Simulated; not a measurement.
# InNSc3, a composed functional: a self-consistent calculation at fixed positions

Program: an electronic-structure code (development build), plane waves with its own PAW datasets. The cell is strained, with displaced atoms. It was generated, and needn't be a real material.

## Input

Lengths are in Å, energies in eV and positions fractional. Keys for the starting density, mixing and convergence are left out.

```yaml
crystal:
  lattice:
    - [4.256856, 0.087187, -0.168004]
    - [0.087187, 4.558836, -0.052156]
    - [-0.168004, -0.052156, 4.408093]
  atoms:
    - { symbol: In, position: [0.00478, 0.004722, 0.008998] }
    - { symbol: "N", position: [0.50212, 0.496522, 0.505227] }
    - { symbol: Sc, position: [0.509169, 0.502831, 0.986943] }
    - { symbol: Sc, position: [0.979492, 0.501138, 0.503612] }
    - { symbol: Sc, position: [0.504492, 0.028141, 0.497203] }
kpoints:
  mp_grid: { grid: [4, 4, 4], shift: [0.5, 0.0, 0.0] }
magnetization:
  spin_polarized: false
scf:
  occupations: { method: gaussian, width: 0.0837 }
  lower_state_search: "off"
hamiltonian:
  pseudopotentials: { kind: paw }
  xc: { exchange: { slater: 0.51, rpbe: 0.49 }, correlation: pbesol }
basis:
  ecutwfc: 420
```

## Result

- Free energy: -12213.0864 eV per cell, -2442.6173 eV per atom (its zero depends on the PAW datasets)
- Energy extrapolated to zero smearing: -12213.0823 eV per cell
- Valence electrons: 51
- k-points at the start of the run: 32
- Spin: not polarised

Electrons near each atom are the smooth valence density's integral over a sphere (radii in Å: In 1.40, N 1.02, Sc 1.40). The spheres may overlap, only waves up to 11 Å⁻¹ are summed, and the values aren't ionic charges.

| Atom | Electrons |
|---|---|
| In 1 | 11.71 |
| N 2 | 4.96 |
| Sc 3 | 9.81 |
| Sc 4 | 9.93 |
| Sc 5 | 9.76 |

Long-wave Fourier components of the smooth valence density, as its integral over the cell times exp(-iG·r), in electrons:

| h k l | d, Å | Re | Im |
|---|---|---|---|
| 0 1 0 | 4.555 | -2.69 | -1.67 |
| 0 0 1 | 4.397 | -2.57 | 0.30 |
| 1 0 0 | 4.245 | -2.55 | 1.50 |
| 0 1 -1 | 3.197 | 5.16 | 2.50 |
| 1 0 -1 | 3.179 | 5.07 | -0.10 |
| 1 1 0 | 3.167 | 5.10 | -0.40 |
| 0 1 1 | 3.131 | 4.98 | -0.29 |
| 1 -1 0 | 3.048 | 4.88 | -2.23 |
| 1 0 1 | 2.943 | 4.57 | -1.70 |
| 1 1 -1 | 2.662 | 20.4 | -1.49 |
| 1 -1 -1 | 2.555 | 19.6 | 1.29 |
| 1 1 1 | 2.486 | 19.0 | -1.07 |
| 1 -1 1 | 2.458 | 18.8 | 1.55 |
| 0 2 0 | 2.278 | 22.4 | -2.11 |

This state isn't known to be the ground state.
